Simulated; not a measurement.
# Bi2YIO4, PBE: a self-consistent calculation at fixed positions

Program: an electronic-structure code (development build), plane waves with its own PAW datasets. The cell is strained, with displaced atoms. It was generated, and needn't be a real material.

## Input

Lengths are in Å, energies in eV and positions fractional. Keys for the starting density, mixing and convergence are left out.

```yaml
crystal:
  lattice:
    - [3.877417, -0.014157, -0.000236]
    - [-0.014157, 3.884985, -0.017618]
    - [-0.000579, -0.043177, 9.542791]
  atoms:
    - { symbol: Bi, position: [0.51805, 0.55116, 0.697965] }
    - { symbol: Bi, position: [0.528299, 0.511811, 0.253313] }
    - { symbol: "Y", position: [0.024831, 0.96821, 0.01763] }
    - { symbol: I, position: [0.0274, 0.983316, 0.489639] }
    - { symbol: O, position: [0.527107, 0.982258, 0.851865] }
    - { symbol: O, position: [0.027073, 0.537056, 0.875718] }
    - { symbol: O, position: [0.517303, 0.941584, 0.14246] }
    - { symbol: O, position: [0.910601, 0.534534, 0.113964] }
kpoints:
  mp_grid: { grid: [5, 5, 2], shift: [0.5, 0.5, 0.0] }
magnetization:
  spin_polarized: false
scf:
  occupations: { method: fermi_dirac }
  lower_state_search: "off"
hamiltonian:
  pseudopotentials: { kind: paw }
  xc: pbe
basis:
  ecutwfc: 420
```

## Result

- Free energy: -38425.5305 eV per cell, -4803.1913 eV per atom (its zero depends on the PAW datasets)
- Energy extrapolated to zero smearing: -38425.5223 eV per cell
- Valence electrons: 82
- k-points at the start of the run: 26
- Spin: not polarised

Electrons near each atom are the smooth valence density's integral over a sphere (radii in Å: Bi 1.40, Y 1.40, I 1.40, O 0.95). The spheres may overlap, only waves up to 11 Å⁻¹ are summed, and the values aren't ionic charges.

| Atom | Electrons |
|---|---|
| Bi 1 | 12.58 |
| Bi 2 | 13.03 |
| Y 3 | 9.27 |
| I 4 | 15.14 |
| O 5 | 5.56 |
| O 6 | 5.57 |
| O 7 | 5.79 |
| O 8 | 5.82 |

Long-wave Fourier components of the smooth valence density, as the integral over the cell of the density times exp(-iG·r), in electrons:

| h k l | d, Å | Re | Im |
|---|---|---|---|
| 0 0 1 | 9.543 | 5.10 | -2.35 |
| 0 0 2 | 4.771 | -0.84 | -6.08 |
| 0 1 0 | 3.885 | -0.39 | 11.1 |
| 1 0 0 | 3.877 | -1.36 | 2.95 |
| 0 1 -1 | 3.610 | -2.48 | 2.57 |
| 1 0 -1 | 3.592 | -3.73 | 3.27 |
| 1 0 1 | 3.592 | 1.16 | 2.50 |
| 0 1 1 | 3.587 | -4.49 | 1.77 |
| 0 0 3 | 3.181 | -12.2 | -1.22 |
| 0 1 -2 | 3.026 | 23.4 | -5.26 |
| 1 0 -2 | 3.009 | 28.3 | -9.89 |
| 1 0 2 | 3.009 | 35.3 | 0.75 |
| 0 1 2 | 2.999 | 28.5 | 3.73 |
| 1 -1 0 | 2.754 | 12.4 | -3.67 |

This state isn't known to be the ground state.
